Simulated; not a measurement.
# S8Sb2Cu6, PBE: a self-consistent calculation at fixed positions

Program: an electronic-structure code (development build), plane waves with its own PAW datasets. The cell is a slab in vacuum. It was generated, and needn't be a real material.

## Input

Lengths are in Å, energies in eV and positions fractional. Keys for the starting density, mixing and convergence are left out.

```yaml
crystal:
  lattice:
    - [5.425903, 0.0, 0.0]
    - [2.846593, -6.064117, 0.0]
    - [0.0, 0.0, 26.30120802]
  atoms:
    - { symbol: S, position: [0.461239, 0.534755, 0.44009077] }
    - { symbol: S, position: [0.297784, 0.894378, 0.62737925] }
    - { symbol: S, position: [0.195421, 0.14439, 0.48392121] }
    - { symbol: S, position: [0.965654, 0.472294, 0.67682093] }
    - { symbol: S, position: [0.087994, 0.358673, 0.35349474] }
    - { symbol: S, position: [0.889392, 0.713641, 0.54692956] }
    - { symbol: S, position: [0.791474, 0.911814, 0.40461422] }
    - { symbol: S, position: [0.511227, 0.328208, 0.58260228] }
    - { symbol: Sb, position: [0.959233, 0.019454, 0.32317907] }
    - { symbol: Sb, position: [0.755884, 0.433746, 0.51797262] }
    - { symbol: Cu, position: [0.06708, 0.878204, 0.46156784] }
    - { symbol: Cu, position: [0.850631, 0.24213, 0.66032078] }
    - { symbol: Cu, position: [0.61369, 0.658549, 0.37381231] }
    - { symbol: Cu, position: [0.456673, 0.035686, 0.5505195] }
    - { symbol: Cu, position: [0.402518, 0.204335, 0.42787519] }
    - { symbol: Cu, position: [0.225725, 0.624401, 0.60750441] }
kpoints:
  mp_grid: { grid: [4, 3, 1], shift: [0.0, 0.0, 0.0] }
magnetization:
  spin_polarized: false
scf:
  occupations: { method: fermi_dirac }
  lower_state_search: "off"
hamiltonian:
  pseudopotentials: { kind: paw }
  xc: pbe
efield:
  axis: 3
  dipole_correction: true
basis:
  ecutwfc: 420
```

## Result

- Free energy: -59933.4484 eV per cell, -3745.8405 eV per atom (its zero depends on the PAW datasets)
- Energy extrapolated to zero smearing: -59933.2478 eV per cell
- Valence electrons: 192
- k-points at the start of the run: 7
- Spin: not polarised

Electrons near each atom are the smooth valence density's integral over a sphere (radii in Å: S 1.32, Sb 1.40, Cu 1.40). The spheres may overlap, only waves up to 11 Å⁻¹ are summed, and the values aren't ionic charges.

| Atom | Electrons |
|---|---|
| S 1 | 5.37 |
| S 2 | 5.26 |
| S 3 | 5.74 |
| S 4 | 5.33 |
| S 5 | 5.10 |
| S 6 | 5.33 |
| S 7 | 5.53 |
| S 8 | 5.56 |
| Sb 9 | 12.84 |
| Sb 10 | 13.12 |
| Cu 11 | 18.74 |
| Cu 12 | 18.55 |
| Cu 13 | 18.32 |
| Cu 14 | 18.67 |
| Cu 15 | 18.92 |
| Cu 16 | 19.05 |

Long-wave Fourier components of the smooth valence density, as its integral over the cell times exp(-iG·r), in electrons:

| h k l | d, Å | Re | Im |
|---|---|---|---|
| 0 0 1 | 26.301 | -150 | -0.78 |
| 0 0 2 | 13.151 | 58.5 | 1.72 |
| 0 0 3 | 8.767 | 16.5 | -3.60 |
| 0 0 4 | 6.575 | -35.8 | 6.28 |
| 0 1 0 | 6.064 | 9.47 | -7.05 |
| 0 1 1 | 5.909 | 2.32 | -11.5 |
| 0 1 -1 | 5.909 | -19.9 | 16.7 |
| 0 1 2 | 5.507 | -1.31 | 18.8 |
| 0 1 -2 | 5.507 | 19.2 | -10.1 |
| 0 0 5 | 5.260 | 14.4 | -7.45 |
| 1 1 0 | 4.993 | 16.3 | -6.82 |
| 0 1 3 | 4.987 | -15.5 | -6.77 |
| 0 1 -3 | 4.987 | -10.1 | 1.65 |
| 1 0 0 | 4.912 | 1.08 | -2.09 |

This state isn't known to be the ground state.
